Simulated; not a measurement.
# Mn4As4Zn2, PBE with spin-orbit coupling: a self-consistent calculation at fixed positions

Program: an electronic-structure code (development build), plane waves with its own PAW datasets. The cell is strained, with displaced atoms. It was generated, and needn't be a real material.

## Input

Lengths are in Å, energies in eV and positions fractional. Keys for the starting density, mixing and convergence are left out.

```yaml
crystal:
  lattice:
    - [6.231253, 3.599142, -0.004945]
    - [-2.076438, 3.598023, 0.00095]
    - [-0.004726, -0.00097, 6.646866]
  atoms:
    - { symbol: Mn, position: [0.164989, 0.343633, 0.352304] }
    - { symbol: Mn, position: [0.6919, 0.020024, 0.371503] }
    - { symbol: Mn, position: [0.322322, 0.918909, 0.621106] }
    - { symbol: Mn, position: [0.813528, 0.504387, 0.638753] }
    - { symbol: As, position: [0.180978, 0.477777, 0.783314] }
    - { symbol: As, position: [0.690637, 0.982503, 0.774908] }
    - { symbol: As, position: [0.333715, 0.964965, 0.227112] }
    - { symbol: As, position: [0.86204, 0.459402, 0.189997] }
    - { symbol: Zn, position: [0.989192, 0.96004, 0.997196] }
    - { symbol: Zn, position: [0.518218, 0.519029, 0.036894] }
kpoints:
  mp_grid: { grid: [3, 4, 3], shift: [0.0, 0.5, 0.0] }
magnetization:
  noncollinear: true
  spin_orbit: true
scf:
  occupations: { method: fermi_dirac }
hamiltonian:
  pseudopotentials: { kind: paw_fr }
  xc: pbe
basis:
  ecutwfc: 420
```

## Result

- Free energy: -41651.9830 eV per cell, -4165.1983 eV per atom (its zero depends on the PAW datasets)
- Energy extrapolated to zero smearing: -41651.6451 eV per cell
- Valence electrons: 144
- k-points at the start of the run: 18
- Spin: spinor wavefunctions, with every site's spin moment under 0.01 μB

Electrons near each atom are the smooth valence density's integral over a sphere (radii in Å: Mn 1.40, As 1.40, Zn 1.40). The spheres may overlap, only waves up to 11 Å⁻¹ are summed, and the values aren't ionic charges.

| Atom | Electrons |
|---|---|
| Mn 1 | 14.44 |
| Mn 2 | 14.11 |
| Mn 3 | 14.19 |
| Mn 4 | 14.23 |
| As 5 | 13.97 |
| As 6 | 14.13 |
| As 7 | 14.21 |
| As 8 | 14.10 |
| Zn 9 | 11.12 |
| Zn 10 | 10.98 |

Long-wave Fourier components of the smooth valence density, as its integral over the cell times exp(-iG·r), in electrons:

| h k l | d, Å | Re | Im |
|---|---|---|---|
| 1 0 0 | 7.196 | 4.25 | 2.26 |
| 0 0 1 | 6.647 | -3.10 | -2.62 |
| 1 0 -1 | 4.886 | 6.25 | 2.49 |
| 1 0 1 | 4.879 | -0.41 | 2.18 |
| 0 1 0 | 4.154 | 3.70 | -2.61 |
| 1 1 0 | 3.598 | -20.0 | -10.8 |
| 2 0 0 | 3.598 | -33.9 | 3.33 |
| 1 -1 0 | 3.597 | -18.5 | 8.41 |
| 0 1 1 | 3.523 | -19.2 | 1.66 |
| 0 1 -1 | 3.522 | 5.55 | 8.25 |
| 0 0 2 | 3.323 | -26.1 | -6.63 |
| 2 0 -1 | 3.166 | 22.6 | 10.8 |
| 1 -1 -1 | 3.165 | 27.5 | -0.90 |
| 1 1 -1 | 3.165 | 36.7 | 2.94 |

A later search on this cell and these settings reached a state 499 meV per atom lower, so the state above isn't the ground state.
